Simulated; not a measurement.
# BaTm2CoO5, PBE +U: a self-consistent calculation at fixed positions

Program: an electronic-structure code (development build), plane waves with its own PAW datasets. The cell is a known structure type with other elements put in, at an estimated volume. It was generated, and needn't be a real material.

## Input

Lengths are in Å, energies in eV and positions fractional. Keys for the starting density, mixing and convergence are left out.

```yaml
crystal:
  lattice:
    - [0.0, 5.65108034, 0.0]
    - [3.70517407, 0.0, 0.0]
    - [1.85258703, 2.82554017, -5.55369262]
  atoms:
    - { symbol: Ba, position: [0.5, 0.0, 0.0] }
    - { symbol: Tm, position: [0.2032, 0.2032, 0.5936], spin: 2.0 }
    - { symbol: Tm, position: [0.7968, 0.7968, 0.4064], spin: 2.0 }
    - { symbol: Co, position: [0.0, 0.5, 0.0], spin: 3.0 }
    - { symbol: O, position: [0.3903, 0.65, 0.7] }
    - { symbol: O, position: [0.9097, 0.65, 0.7] }
    - { symbol: O, position: [0.6097, 0.35, 0.3] }
    - { symbol: O, position: [0.0903, 0.35, 0.3] }
    - { symbol: O, position: [0.0, 0.0, 0.0] }
kpoints:
  mp_grid: { grid: [4, 5, 3], shift: [0.0, 0.5, 0.5] }
magnetization:
  spin_polarized: true
scf:
  occupations: { method: cold, width: 0.0104 }
hamiltonian:
  pseudopotentials: { kind: paw }
  xc: pbe
  hubbard:
    projectors: atomic
    sites:
      - { species: Co, l: d, u_eff: 5.26 }
      - { species: Tm, l: f, u_eff: 4.0 }
      - { species: O, l: p, u_eff: 6.19 }
basis:
  ecutwfc: 420
```

## Result

- Free energy: -39738.1371 eV per cell, -4415.3486 eV per atom (its zero depends on the PAW datasets)
- Energy extrapolated to zero smearing: -39738.1371 eV per cell
- Valence electrons: 103
- k-points at the start of the run: 31 (the crystal's symmetry wasn't imposed)
- Spin: collinear
- Total spin moment of the cell: about 7.0 μB

Electrons near each atom are the smooth valence density's integral over a sphere (radii in Å: Ba 1.40, Tm 1.40, Co 1.39, O 0.95). The spheres may overlap, only waves up to 11 Å⁻¹ are summed, and the values aren't ionic charges. The spin moments are the program's own, from other spheres that don't overlap.

| Atom | Electrons | Spin moment, μB |
|---|---|---|
| Ba 1 | 7.37 | 0.00 |
| Tm 2 | 20.91 | 1.98 |
| Tm 3 | 20.91 | 1.98 |
| Co 4 | 17.15 | 2.50 |
| O 5 | 5.79 | 0.03 |
| O 6 | 5.79 | 0.03 |
| O 7 | 5.79 | 0.03 |
| O 8 | 5.79 | 0.03 |
| O 9 | 5.95 | 0.06 |

Long-wave Fourier components of the smooth valence density, as its integral over the cell times exp(-iG·r), in electrons:

| h k l | d, Å | Re | Im |
|---|---|---|---|
| 0 0 1 | 5.554 | -12.3 | 0.00 |
| 1 0 0 | 5.037 | 26.0 | 0.00 |
| 1 0 1 | 5.037 | 26.0 | 0.00 |
| 0 1 0 | 3.515 | -5.95 | 0.00 |
| 0 1 1 | 3.515 | -5.95 | 0.00 |
| 1 1 1 | 3.099 | 19.2 | 0.00 |
| 1 -1 0 | 3.099 | 19.2 | 0.00 |
| 1 0 2 | 3.097 | -12.0 | 0.00 |
| 1 0 -1 | 3.097 | -12.0 | 0.00 |
| 2 0 1 | 2.825 | 32.0 | 0.00 |
| 0 0 2 | 2.777 | 16.5 | 0.00 |
| 1 1 0 | 2.706 | -34.4 | -0.01 |
| 1 -1 1 | 2.706 | -34.4 | -0.01 |
| 1 1 2 | 2.706 | -34.4 | 0.01 |

This state isn't known to be the ground state. An open f shell has many self-consistent states, and a run often ends in a higher one.
